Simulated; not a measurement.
# Ba2MnTeIn6, PBE0: a self-consistent calculation at fixed positions

Program: an electronic-structure code (development build), plane waves with its own PAW datasets. The cell is a known structure type with other elements put in, at an estimated volume. It was generated, and needn't be a real material.

## Input

Lengths are in Å, energies in eV and positions fractional. Keys for the starting density, mixing and convergence are left out.

```yaml
crystal:
  lattice:
    - [0.0, 4.833204, 4.833204]
    - [4.833204, 0.0, 4.833204]
    - [4.833204, 4.833204, 0.0]
  atoms:
    - { symbol: Ba, position: [0.25, 0.25, 0.25] }
    - { symbol: Ba, position: [0.75, 0.75, 0.75] }
    - { symbol: Mn, position: [0.0, 0.0, 0.0] }
    - { symbol: Te, position: [0.5, 0.5, 0.5] }
    - { symbol: In, position: [0.73535, 0.26465, 0.26465] }
    - { symbol: In, position: [0.26465, 0.73535, 0.26465] }
    - { symbol: In, position: [0.26465, 0.73535, 0.73535] }
    - { symbol: In, position: [0.73535, 0.26465, 0.73535] }
    - { symbol: In, position: [0.26465, 0.26465, 0.73535] }
    - { symbol: In, position: [0.73535, 0.73535, 0.26465] }
kpoints:
  mp_grid: { grid: [2, 2, 2], shift: [0, 0, 0] }
magnetization:
  spin_polarized: false
scf:
  occupations: { method: gaussian, width: 0.1293 }
hamiltonian:
  pseudopotentials: { kind: paw }
  xc: pbe0
basis:
  ecutwfc: 420
```

## Result

The hybrid ran on the mesh above. Its free energy and density were then corrected to a 3×3×3 mesh, by adding the change that a PBE run showed between the two meshes.

- Free energy: -56376.5270 eV per cell, -5637.6527 eV per atom (its zero depends on the PAW datasets)
- Valence electrons: 129
- k-points at the start of the run: 3
- Spin: not polarised

Electrons near each atom are the smooth valence density's integral over a sphere (radii in Å: Ba 1.40, Mn 1.40, Te 1.40, In 1.40). The spheres may overlap, only waves up to 11 Å⁻¹ are summed, and the values aren't ionic charges.

| Atom | Electrons |
|---|---|
| Ba 1 | 7.48 |
| Ba 2 | 7.48 |
| Mn 3 | 14.73 |
| Te 4 | 15.68 |
| In 5 | 11.93 |
| In 6 | 11.93 |
| In 7 | 11.93 |
| In 8 | 11.93 |
| In 9 | 11.93 |
| In 10 | 11.93 |

Long-wave Fourier components of the smooth valence density, as its integral over the cell times exp(-iG·r), in electrons:

| h k l | d, Å | Re | Im |
|---|---|---|---|
| 0 0 1 | 5.581 | -5.80 | 0.00 |
| 0 1 0 | 5.581 | -5.80 | 0.00 |
| 1 0 0 | 5.581 | -5.80 | 0.00 |
| 1 1 1 | 5.581 | -5.80 | 0.00 |
| 0 1 1 | 4.833 | 33.8 | 0.00 |
| 1 0 1 | 4.833 | 33.8 | 0.00 |
| 1 1 0 | 4.833 | 33.8 | 0.00 |
| 0 1 -1 | 3.418 | 13.8 | 0.00 |
| 1 0 -1 | 3.418 | 13.8 | 0.00 |
| 1 1 2 | 3.418 | 13.8 | 0.00 |
| 1 2 1 | 3.418 | 13.8 | 0.00 |
| 1 -1 0 | 3.418 | 13.8 | 0.00 |
| 2 1 1 | 3.418 | 13.8 | 0.00 |
| 0 1 2 | 2.914 | 2.40 | 0.00 |

This state isn't known to be the ground state.
